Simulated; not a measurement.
# TmPt, r2SCAN +U: a self-consistent calculation at fixed positions

Program: an electronic-structure code (development build), plane waves with its own PAW datasets. The cell is a known structure type with other elements put in, at an estimated volume. It was generated, and needn't be a real material.

## Input

Lengths are in Å, energies in eV and positions fractional. Keys for the starting density, mixing and convergence are left out.

```yaml
crystal:
  lattice:
    - [3.39524218, 0.0, 0.0]
    - [0.0, 3.39524218, 0.0]
    - [0.0, 0.0, 3.39524218]
  atoms:
    - { symbol: Tm, position: [0.0, 0.0, 0.0] }
    - { symbol: Pt, position: [0.5, 0.5, 0.5] }
kpoints:
  mp_grid: { grid: [5, 5, 5], shift: [0.0, 0.0, 0.0] }
magnetization:
  spin_polarized: false
scf:
  occupations: { method: fermi_dirac }
hamiltonian:
  pseudopotentials: { kind: paw }
  xc: r2scan
  hubbard:
    projectors: all-electron-ortho-atomic
    sites: [{ species: Tm, l: f, u_eff: 4.56 }]
basis:
  ecutwfc: 500
```

## Result

- Free energy: -25459.6652 eV per cell, -12729.8326 eV per atom (its zero depends on the PAW datasets)
- Energy extrapolated to zero smearing: -25459.5854 eV per cell
- Valence electrons: 41
- k-points at the start of the run: 10
- Spin: not polarised

Electrons near each atom are the smooth valence density's integral over a sphere (radii in Å: Tm 1.40, Pt 1.40). The spheres may overlap, only waves up to 11 Å⁻¹ are summed, and the values aren't ionic charges.

| Atom | Electrons |
|---|---|
| Tm 1 | 21.02 |
| Pt 2 | 17.02 |

Eigenvalues of the Hubbard occupation matrices (for one spin):

- Tm 1 4f: 0.27 1.00 1.00 1.00 1.00 1.00 1.00

Long-wave Fourier components of the smooth valence density, as the integral over the cell of the density times exp(-iG·r), in electrons:

| h k l | d, Å | Re | Im |
|---|---|---|---|
| 0 0 1 | 3.395 | 4.69 | 0.00 |
| 0 1 0 | 3.395 | 4.69 | 0.00 |
| 1 0 0 | 3.395 | 4.69 | 0.00 |
| 0 1 1 | 2.401 | 22.1 | 0.00 |
| 0 1 -1 | 2.401 | 22.1 | 0.00 |
| 1 0 1 | 2.401 | 22.1 | 0.00 |
| 1 0 -1 | 2.401 | 22.1 | 0.00 |
| 1 1 0 | 2.401 | 22.1 | 0.00 |
| 1 -1 0 | 2.401 | 22.1 | 0.00 |
| 1 1 1 | 1.960 | 5.32 | 0.00 |
| 1 1 -1 | 1.960 | 5.32 | 0.00 |
| 1 -1 1 | 1.960 | 5.32 | 0.00 |
| 1 -1 -1 | 1.960 | 5.32 | 0.00 |
| 0 0 2 | 1.698 | 14.2 | 0.00 |

This state isn't known to be the ground state. Spin polarisation was switched off, and a magnetic state may lie much lower.
